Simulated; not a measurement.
# LiBC4N4, r2SCAN: a self-consistent calculation at fixed positions

Program: an electronic-structure code (development build), plane waves with its own PAW datasets. The cell is strained, with displaced atoms. It was generated, and needn't be a real material.

## Input

Lengths are in Å, energies in eV and positions fractional. Keys for the starting density, mixing and convergence are left out.

```yaml
crystal:
  lattice:
    - [5.340098, 0.083007, 0.055004]
    - [0.083007, 5.466029, 0.17783]
    - [0.055004, 0.17783, 5.60287]
  atoms:
    - { symbol: Li, position: [0.492737, 0.505457, 0.504042] }
    - { symbol: B, position: [0.011972, 0.992365, 0.010271] }
    - { symbol: C, position: [0.824599, 0.164934, 0.167073] }
    - { symbol: C, position: [0.160699, 0.168662, 0.830009] }
    - { symbol: C, position: [0.169982, 0.837114, 0.170189] }
    - { symbol: C, position: [0.828037, 0.839346, 0.840435] }
    - { symbol: "N", position: [0.705023, 0.293049, 0.28081] }
    - { symbol: "N", position: [0.287279, 0.287259, 0.707188] }
    - { symbol: "N", position: [0.29156, 0.703449, 0.284025] }
    - { symbol: "N", position: [0.716502, 0.70961, 0.720341] }
kpoints:
  mp_grid: { grid: [4, 4, 3], shift: [0.0, 0.5, 0.0] }
magnetization:
  spin_polarized: false
scf:
  occupations: { method: gaussian, width: 0.0127 }
  lower_state_search: "off"
hamiltonian:
  pseudopotentials: { kind: paw }
  xc: r2scan
basis:
  ecutwfc: 500
```

## Result

- Free energy: -2907.3969 eV per cell, -290.7397 eV per atom (its zero depends on the PAW datasets)
- Energy extrapolated to zero smearing: -2907.3969 eV per cell
- Valence electrons: 42
- k-points at the start of the run: 24
- Spin: not polarised

Electrons near each atom are the smooth valence density's integral over a sphere (radii in Å: Li 1.40, B 1.15, C 1.06, N 1.02). The spheres may overlap, only waves up to 11 Å⁻¹ are summed, and the values aren't ionic charges.

| Atom | Electrons |
|---|---|
| Li 1 | 3.45 |
| B 2 | 4.02 |
| C 3 | 4.75 |
| C 4 | 4.83 |
| C 5 | 4.96 |
| C 6 | 4.56 |
| N 7 | 5.32 |
| N 8 | 5.35 |
| N 9 | 5.36 |
| N 10 | 5.20 |

Long-wave Fourier components of the smooth valence density, as its integral over the cell times exp(-iG·r), in electrons:

| h k l | d, Å | Re | Im |
|---|---|---|---|
| 0 0 1 | 5.593 | 2.57 | -0.23 |
| 0 1 0 | 5.456 | 1.87 | 0.01 |
| 1 0 0 | 5.338 | 1.73 | -0.10 |
| 0 1 1 | 4.036 | 7.89 | 0.39 |
| 1 0 1 | 3.898 | 7.38 | 0.95 |
| 1 1 0 | 3.873 | 7.62 | 0.21 |
| 1 0 -1 | 3.826 | 7.45 | 0.24 |
| 0 1 -1 | 3.787 | 7.47 | 0.24 |
| 1 -1 0 | 3.760 | 7.61 | 0.03 |
| 1 1 1 | 3.276 | 1.08 | -19.9 |
| 1 -1 -1 | 3.166 | 0.58 | -19.1 |
| 1 1 -1 | 3.100 | 0.38 | 18.8 |
| 1 -1 1 | 3.077 | 0.17 | 18.2 |
| 0 0 2 | 2.797 | -12.5 | -0.43 |

This state isn't known to be the ground state.
